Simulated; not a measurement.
# Hg2Gd, r2SCAN: a self-consistent calculation at fixed positions

Program: an electronic-structure code (development build), plane waves with its own PAW datasets. The cell is a known structure type with other elements put in, at an estimated volume. It was generated, and needn't be a real material.

## Input

Lengths are in Å, energies in eV and positions fractional. Keys for the starting density, mixing and convergence are left out.

```yaml
crystal:
  lattice:
    - [2.636229, 4.56608, 0.0]
    - [-2.636229, 4.56608, 0.0]
    - [0.0, 0.0, 3.386786]
  atoms:
    - { symbol: Hg, position: [0.3333, 0.3334, 0.5] }
    - { symbol: Hg, position: [0.6666, 0.6667, 0.5] }
    - { symbol: Gd, position: [0.0, 0.0, 0.0] }
kpoints:
  mp_grid: { grid: [4, 4, 5], shift: [0.0, 0.0, 0.5] }
magnetization:
  spin_polarized: false
scf:
  occupations: { method: fermi_dirac }
  lower_state_search: standard
hamiltonian:
  pseudopotentials: { kind: paw }
  xc: r2scan
basis:
  ecutwfc: 500
```

## Result

- Free energy: -36995.4065 eV per cell, -12331.8022 eV per atom (its zero depends on the PAW datasets)
- Energy extrapolated to zero smearing: -36995.3445 eV per cell
- Valence electrons: 58
- k-points at the start of the run: 42 (the crystal's symmetry wasn't imposed)
- Spin: not polarised

Electrons near each atom are the smooth valence density's integral over a sphere (radii in Å: Hg 1.40, Gd 1.40). The spheres may overlap, only waves up to 11 Å⁻¹ are summed, and the values aren't ionic charges.

| Atom | Electrons |
|---|---|
| Hg 1 | 18.59 |
| Hg 2 | 18.59 |
| Gd 3 | 15.78 |

Long-wave Fourier components of the smooth valence density, as its integral over the cell times exp(-iG·r), in electrons:

| h k l | d, Å | Re | Im |
|---|---|---|---|
| 0 1 0 | 4.566 | -2.41 | 0.01 |
| 1 0 0 | 4.566 | -2.41 | -0.01 |
| 1 1 0 | 4.566 | -2.40 | 0.00 |
| 0 0 1 | 3.387 | -16.0 | 0.00 |
| 0 1 1 | 2.720 | 21.1 | 0.00 |
| 0 1 -1 | 2.720 | 21.1 | 0.00 |
| 1 0 1 | 2.720 | 21.1 | 0.00 |
| 1 0 -1 | 2.720 | 21.1 | 0.00 |
| 1 1 1 | 2.720 | 21.1 | 0.00 |
| 1 1 -1 | 2.720 | 21.1 | 0.00 |
| 1 -1 0 | 2.636 | 31.5 | 0.01 |
| 1 2 0 | 2.636 | 31.5 | -0.01 |
| 2 1 0 | 2.636 | 31.5 | 0.01 |
| 0 2 0 | 2.283 | -1.29 | 0.01 |

This state isn't known to be the ground state.
